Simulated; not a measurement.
# S2LaRb, PBE: a self-consistent calculation at fixed positions

Program: an electronic-structure code (development build), plane waves with its own PAW datasets. The cell is a known structure type with other elements put in, then strained and with its atoms displaced. It was generated, and needn't be a real material.

## Input

Lengths are in Å, energies in eV and positions fractional. Keys for the starting density, mixing and convergence are left out.

```yaml
crystal:
  lattice:
    - [4.293775, 0.016394, 0.166695]
    - [-2.13269, 3.678238, -0.035225]
    - [0.287839, -2.358516, 7.731905]
  atoms:
    - { symbol: S, position: [0.201129, 0.483882, 0.699729] }
    - { symbol: S, position: [0.781899, 0.586274, 0.297378] }
    - { symbol: La, position: [0.44351, 0.005078, 0.496465] }
    - { symbol: Rb, position: [0.09035, 0.073234, 0.981329] }
kpoints:
  mp_grid: { grid: [5, 5, 3], shift: [0.0, 0.5, 0.5] }
magnetization:
  spin_polarized: false
scf:
  occupations: { method: fermi_dirac }
  lower_state_search: "off"
hamiltonian:
  pseudopotentials: { kind: paw }
  xc: pbe
basis:
  ecutwfc: 420
```

## Result

- Free energy: -11328.9716 eV per cell, -2832.2429 eV per atom (its zero depends on the PAW datasets)
- Energy extrapolated to zero smearing: -11328.9716 eV per cell
- Valence electrons: 32
- k-points at the start of the run: 38
- Spin: not polarised

Electrons near each atom are the smooth valence density's integral over a sphere (radii in Å: S 1.32, La 1.40, Rb 1.40). The spheres may overlap, only waves up to 11 Å⁻¹ are summed, and the values aren't ionic charges.

| Atom | Electrons |
|---|---|
| S 1 | 5.38 |
| S 2 | 5.35 |
| La 3 | 8.17 |
| Rb 4 | 7.48 |

Long-wave Fourier components of the smooth valence density, as its integral over the cell times exp(-iG·r), in electrons:

| h k l | d, Å | Re | Im |
|---|---|---|---|
| 0 0 1 | 7.745 | -4.74 | 0.67 |
| 0 0 2 | 3.872 | 4.69 | 1.39 |
| 1 0 0 | 3.714 | 1.26 | -4.65 |
| 0 1 -1 | 3.626 | -1.01 | -2.51 |
| 1 -1 0 | 3.618 | 0.77 | -2.38 |
| 1 -1 1 | 3.576 | 3.27 | 0.21 |
| 0 1 0 | 3.539 | 3.20 | -0.95 |
| 1 0 -1 | 3.459 | 1.81 | -1.77 |
| 1 0 1 | 3.248 | 13.6 | -0.03 |
| 0 1 -2 | 3.077 | 12.8 | -4.37 |
| 1 -1 -1 | 3.044 | 13.0 | 1.87 |
| 1 -1 2 | 2.970 | 3.15 | -0.37 |
| 0 1 1 | 2.924 | 2.90 | -2.00 |
| 1 0 -2 | 2.795 | 0.94 | -3.77 |

This state isn't known to be the ground state.
